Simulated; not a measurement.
# BH3, r2SCAN: a self-consistent calculation at fixed positions

Program: an electronic-structure code (development build), plane waves with its own PAW datasets. The system is an isolated atom, molecule or cluster in a periodic box.

## Input

Lengths are in Å, energies in eV and positions fractional. Keys for the starting density, mixing and convergence are left out.

```yaml
crystal:
  lattice:
    - [9.126159, 0.0, 0.0]
    - [0.0, 9.010666, 0.0]
    - [0.0, 0.0, 9.187961]
  atoms:
    - { symbol: B, position: [0.490623659, 0.501416183, 0.506512821] }
    - { symbol: H, position: [0.588779475, 0.58350872, 0.508511959] }
    - { symbol: H, position: [0.411220525, 0.500454344, 0.408454471] }
    - { symbol: H, position: [0.472094409, 0.41649128, 0.591545529] }
kpoints:
  mp_grid: { grid: [1, 1, 1], shift: [0.0, 0.0, 0.0] }
magnetization:
  spin_polarized: false
scf:
  occupations: { method: fermi_dirac }
  lower_state_search: "off"
hamiltonian:
  pseudopotentials: { kind: paw }
  xc: r2scan
basis:
  ecutwfc: 500
```

## Result

- Free energy: -203.3110 eV per cell, -50.8277 eV per atom (its zero depends on the PAW datasets)
- Energy extrapolated to zero smearing: -203.3110 eV per cell
- Valence electrons: 6
- k-points at the start of the run: 1
- Spin: not polarised

Electrons near each atom are the smooth valence density's integral over a sphere (radii in Å: B 1.15, H 0.66). The spheres may overlap, only waves up to 11 Å⁻¹ are summed, and the values aren't ionic charges.

| Atom | Electrons |
|---|---|
| B 1 | 3.31 |
| H 2 | 0.82 |
| H 3 | 0.83 |
| H 4 | 0.88 |

Long-wave Fourier components of the smooth valence density, as its integral over the cell times exp(-iG·r), in electrons:

| h k l | d, Å | Re | Im |
|---|---|---|---|
| 0 0 1 | 9.188 | -5.29 | 0.15 |
| 1 0 0 | 9.126 | -5.30 | -0.32 |
| 0 1 0 | 9.011 | -5.36 | 0.03 |
| 1 0 1 | 6.475 | 4.43 | 0.00 |
| 1 0 -1 | 6.475 | 4.94 | 0.41 |
| 0 1 1 | 6.433 | 5.01 | -0.17 |
| 0 1 -1 | 6.433 | 4.44 | -0.02 |
| 1 1 0 | 6.412 | 4.35 | 0.38 |
| 1 -1 0 | 6.412 | 5.12 | 0.31 |
| 1 1 1 | 5.258 | -3.86 | -0.14 |
| 1 1 -1 | 5.258 | -3.81 | -0.27 |
| 1 -1 1 | 5.258 | -4.03 | -0.08 |
| 1 -1 -1 | 5.258 | -5.06 | -0.46 |
| 0 0 2 | 4.594 | 3.61 | -0.25 |

This state isn't known to be the ground state.
